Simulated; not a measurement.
# Rh3Pa, PBE: a self-consistent calculation at fixed positions

Program: an electronic-structure code (development build), plane waves with its own PAW datasets. The cell matches entry 1523566 of the Crystallography Open Database, at 0.997 times its volume per atom.

## Input

Lengths are in Å, energies in eV and positions fractional. Keys for the starting density, mixing and convergence are left out.

```yaml
crystal:
  lattice:
    - [4.03331, 0.0, 0.0]
    - [0.0, 4.03331, 0.0]
    - [0.0, 0.0, 4.03331]
  atoms:
    - { symbol: Rh, position: [0.0, 0.5, 0.5] }
    - { symbol: Rh, position: [0.5, 0.0, 0.5] }
    - { symbol: Rh, position: [0.5, 0.5, 0.0] }
    - { symbol: Pa, position: [0.0, 0.0, 0.0] }
kpoints:
  mp_grid: { grid: [5, 5, 5], shift: [0.0, 0.0, 0.0] }
magnetization:
  spin_polarized: false
scf:
  occupations: { method: gaussian, width: 0.0218 }
  lower_state_search: "off"
hamiltonian:
  pseudopotentials: { kind: paw }
  xc: pbe
basis:
  ecutwfc: 420
```

## Result

- Free energy: -32859.9762 eV per cell, -8214.9940 eV per atom (its zero depends on the PAW datasets)
- Energy extrapolated to zero smearing: -32859.9744 eV per cell
- Valence electrons: 64
- k-points at the start of the run: 10
- Spin: not polarised

Electrons near each atom are the smooth valence density's integral over a sphere (radii in Å: Rh 1.40, Pa 1.40). The spheres may overlap, only waves up to 11 Å⁻¹ are summed, and the values aren't ionic charges.

| Atom | Electrons |
|---|---|
| Rh 1 | 16.43 |
| Rh 2 | 16.43 |
| Rh 3 | 16.43 |
| Pa 4 | 9.96 |

Long-wave Fourier components of the smooth valence density, as its integral over the cell times exp(-iG·r), in electrons:

| h k l | d, Å | Re | Im |
|---|---|---|---|
| 0 0 1 | 4.033 | -5.86 | 0.00 |
| 0 1 0 | 4.033 | -5.86 | 0.00 |
| 1 0 0 | 4.033 | -5.86 | 0.00 |
| 0 1 1 | 2.852 | -6.01 | 0.00 |
| 0 1 -1 | 2.852 | -6.01 | 0.00 |
| 1 0 1 | 2.852 | -6.01 | 0.00 |
| 1 0 -1 | 2.852 | -6.01 | 0.00 |
| 1 1 0 | 2.852 | -6.01 | 0.00 |
| 1 -1 0 | 2.852 | -6.01 | 0.00 |
| 1 1 1 | 2.329 | 27.2 | 0.00 |
| 1 1 -1 | 2.329 | 27.2 | 0.00 |
| 1 -1 1 | 2.329 | 27.2 | 0.00 |
| 1 -1 -1 | 2.329 | 27.2 | 0.00 |
| 0 0 2 | 2.017 | 21.8 | 0.00 |

This state isn't known to be the ground state.
